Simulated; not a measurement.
# O6W2, PBE: a self-consistent calculation at fixed positions

Program: an electronic-structure code (development build), plane waves with its own PAW datasets. The cell is strained, with displaced atoms. It was generated, and needn't be a real material.

## Input

Lengths are in Å, energies in eV and positions fractional. Keys for the starting density, mixing and convergence are left out.

```yaml
crystal:
  lattice:
    - [5.64120495, 0.00707947, -0.00747081]
    - [0.00707947, 5.63462905, 0.00491212]
    - [-0.00503386, 0.0033098, 3.78511076]
  atoms:
    - { symbol: O, position: [0.25461971, 0.25486645, 0.49798098] }
    - { symbol: O, position: [0.73696902, 0.76023394, 0.50480363] }
    - { symbol: W, position: [0.24712036, 0.24684181, 0.92542088] }
    - { symbol: W, position: [0.76272489, 0.75138436, 0.06693266] }
    - { symbol: O, position: [0.9996125, 0.99974968, 0.99699435] }
    - { symbol: O, position: [0.49717002, 0.01001567, 0.00763565] }
    - { symbol: O, position: [0.49756363, 0.48982934, 0.01198358] }
    - { symbol: O, position: [0.99688616, 0.5064055, 0.00573804] }
kpoints:
  mp_grid: { grid: [3, 3, 5], shift: [0.0, 0.0, 0.5] }
magnetization:
  spin_polarized: false
scf:
  occupations: { method: fermi_dirac }
  lower_state_search: "off"
hamiltonian:
  pseudopotentials: { kind: paw }
  xc: pbe
basis:
  ecutwfc: 420
```

## Result

- Free energy: -24174.8519 eV per cell, -3021.8565 eV per atom (its zero depends on the PAW datasets)
- Energy extrapolated to zero smearing: -24174.8433 eV per cell
- Valence electrons: 64
- k-points at the start of the run: 23
- Spin: not polarised

Electrons near each atom are the smooth valence density's integral over a sphere (radii in Å: O 0.95, W 1.40). The spheres may overlap, only waves up to 11 Å⁻¹ are summed, and the values aren't ionic charges.

| Atom | Electrons |
|---|---|
| O 1 | 5.99 |
| O 2 | 5.92 |
| W 3 | 13.58 |
| W 4 | 13.35 |
| O 5 | 5.71 |
| O 6 | 5.66 |
| O 7 | 5.64 |
| O 8 | 5.70 |

Long-wave Fourier components of the smooth valence density, as its integral over the cell times exp(-iG·r), in electrons:

| h k l | d, Å | Re | Im |
|---|---|---|---|
| 1 0 0 | 5.641 | 0.38 | -0.12 |
| 0 1 0 | 5.635 | 0.50 | -0.49 |
| 1 1 0 | 3.992 | -28.2 | 1.47 |
| 1 -1 0 | 3.982 | 28.1 | -0.93 |
| 0 0 1 | 3.785 | 25.8 | -0.24 |
| 1 0 -1 | 3.147 | -5.10 | -0.21 |
| 0 1 1 | 3.144 | 6.32 | 0.19 |
| 0 1 -1 | 3.139 | -6.20 | -0.67 |
| 1 0 1 | 3.139 | 7.45 | 0.36 |
| 2 0 0 | 2.821 | -4.46 | 0.92 |
| 0 2 0 | 2.817 | -4.62 | 0.31 |
| 1 -1 -1 | 2.748 | 3.40 | -2.36 |
| 1 1 -1 | 2.748 | -3.50 | 1.02 |
| 1 1 1 | 2.746 | -2.74 | 0.52 |

This state isn't known to be the ground state.
